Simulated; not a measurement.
# AlKF6Cs2, PBE: a self-consistent calculation at fixed positions

Program: an electronic-structure code (development build), plane waves with its own PAW datasets. The cell is a crystal's, with a point defect. It was generated, and needn't be a real material.

## Input

Lengths are in Å, energies in eV and positions fractional. Keys for the starting density, mixing and convergence are left out.

```yaml
crystal:
  lattice:
    - [-0.034291, 4.621322, 4.588242]
    - [4.638149, 0.001485, 4.552466]
    - [4.641999, 4.589396, -0.002365]
  atoms:
    - { symbol: Al, position: [0.980663, 0.026534, 0.002701] }
    - { symbol: K, position: [0.490111, 0.468903, 0.531986] }
    - { symbol: F, position: [0.731893, 0.27223, 0.253314] }
    - { symbol: F, position: [0.233832, 0.764407, 0.212605] }
    - { symbol: F, position: [0.258486, 0.759289, 0.715326] }
    - { symbol: F, position: [0.773966, 0.249519, 0.759774] }
    - { symbol: F, position: [0.214576, 0.255651, 0.779302] }
    - { symbol: F, position: [0.779911, 0.73349, 0.252189] }
    - { symbol: Cs, position: [0.237929, 0.291908, 0.224807] }
    - { symbol: Cs, position: [0.760289, 0.729919, 0.77007] }
kpoints:
  mp_grid: { grid: [4, 4, 4], shift: [0.5, 0.5, 0.0] }
magnetization:
  spin_polarized: false
scf:
  occupations: { method: fermi_dirac }
  lower_state_search: "off"
hamiltonian:
  pseudopotentials: { kind: paw }
  xc: pbe
basis:
  ecutwfc: 420
```

## Result

- Free energy: -18277.0817 eV per cell, -1827.7082 eV per atom (its zero depends on the PAW datasets)
- Energy extrapolated to zero smearing: -18277.0817 eV per cell
- Valence electrons: 72
- k-points at the start of the run: 32
- Spin: not polarised

Electrons near each atom are the smooth valence density's integral over a sphere (radii in Å: Al 1.40, K 1.40, F 0.96, Cs 1.40). The spheres may overlap, only waves up to 11 Å⁻¹ are summed, and the values aren't ionic charges.

| Atom | Electrons |
|---|---|
| Al 1 | 1.59 |
| K 2 | 8.11 |
| F 3 | 6.66 |
| F 4 | 6.64 |
| F 5 | 6.65 |
| F 6 | 6.66 |
| F 7 | 6.68 |
| F 8 | 6.63 |
| Cs 9 | 6.70 |
| Cs 10 | 6.70 |

Long-wave Fourier components of the smooth valence density, as the integral over the cell of the density times exp(-iG·r), in electrons:

| h k l | d, Å | Re | Im |
|---|---|---|---|
| 1 0 0 | 5.363 | -1.71 | -0.37 |
| 0 0 1 | 5.314 | -2.47 | 1.34 |
| 1 1 1 | 5.311 | -3.39 | -0.44 |
| 0 1 0 | 5.308 | -8.88 | -1.36 |
| 0 1 1 | 4.657 | 9.70 | 0.05 |
| 1 0 1 | 4.604 | 10.4 | -1.21 |
| 1 1 0 | 4.571 | 9.84 | -0.10 |
| 1 -1 0 | 3.285 | 1.03 | -2.00 |
| 1 0 -1 | 3.276 | 1.95 | -0.38 |
| 1 1 2 | 3.264 | 2.28 | -5.31 |
| 2 1 1 | 3.256 | 2.43 | 1.46 |
| 1 2 1 | 3.249 | 0.85 | 1.13 |
| 0 1 -1 | 3.232 | 0.61 | -0.83 |
| 1 -1 -1 | 2.814 | 1.38 | 0.09 |

This state isn't known to be the ground state.
